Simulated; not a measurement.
# Tb2As2, PBEsol +U: a self-consistent calculation at fixed positions

Program: an electronic-structure code (development build), plane waves with its own PAW datasets. The cell is a known structure type with other elements put in, at an estimated volume. It was generated, and needn't be a real material.

## Input

Lengths are in Å, energies in eV and positions fractional. Keys for the starting density, mixing and convergence are left out.

```yaml
crystal:
  lattice:
    - [2.95729526, 2.95729526, 0.0]
    - [-2.95729526, 2.95729526, 0.0]
    - [0.0, 0.0, 5.91459052]
  atoms:
    - { symbol: Tb, position: [0.0, 0.0, 0.0], spin: 6.0 }
    - { symbol: Tb, position: [0.5, 0.5, 0.5], spin: 6.0 }
    - { symbol: As, position: [0.0, 0.0, 0.5] }
    - { symbol: As, position: [0.5, 0.5, 0.0] }
kpoints:
  mp_grid: { grid: [4, 4, 3], shift: [0.0, 0.0, 0.5] }
magnetization:
  spin_polarized: true
scf:
  occupations: { method: fermi_dirac }
hamiltonian:
  pseudopotentials: { kind: paw }
  xc: pbesol
  hubbard:
    projectors: all-electron-ortho-atomic
    sites: [{ species: Tb, l: f, u_eff: 4.83 }]
basis:
  ecutwfc: 420
```

## Result

- Free energy: -29305.6093 eV per cell, -7326.4023 eV per atom (its zero depends on the PAW datasets)
- Energy extrapolated to zero smearing: -29305.6022 eV per cell
- Valence electrons: 68
- k-points at the start of the run: 12
- Spin: collinear
- Total spin moment of the cell: about 12.0 μB

Electrons near each atom are the smooth valence density's integral over a sphere (radii in Å: Tb 1.40, As 1.40). The spheres may overlap, only waves up to 11 Å⁻¹ are summed, and the values aren't ionic charges. The spin moments are the program's own, from other spheres that don't overlap.

| Atom | Electrons | Spin moment, μB |
|---|---|---|
| Tb 1 | 16.64 | 6.01 |
| Tb 2 | 16.64 | 6.01 |
| As 3 | 14.20 | -0.08 |
| As 4 | 14.20 | -0.08 |

Long-wave Fourier components of the smooth valence density, as its integral over the cell times exp(-iG·r), in electrons:

| h k l | d, Å | Re | Im |
|---|---|---|---|
| 0 1 1 | 3.415 | 3.18 | 0.00 |
| 0 1 -1 | 3.415 | 3.18 | 0.00 |
| 1 0 1 | 3.415 | 3.18 | 0.00 |
| 1 0 -1 | 3.415 | 3.18 | 0.00 |
| 0 0 2 | 2.957 | 42.6 | 0.00 |
| 1 1 0 | 2.957 | 42.6 | 0.00 |
| 1 -1 0 | 2.957 | 42.6 | 0.00 |
| 0 2 0 | 2.091 | 31.0 | 0.00 |
| 1 1 2 | 2.091 | 30.9 | 0.00 |
| 1 1 -2 | 2.091 | 30.9 | 0.00 |
| 1 -1 2 | 2.091 | 30.9 | 0.00 |
| 1 -1 -2 | 2.091 | 30.9 | 0.00 |
| 2 0 0 | 2.091 | 31.0 | 0.00 |
| 0 1 3 | 1.783 | 0.37 | 0.00 |

This state isn't known to be the ground state. An open f shell has many self-consistent states, and a run often ends in a higher one.
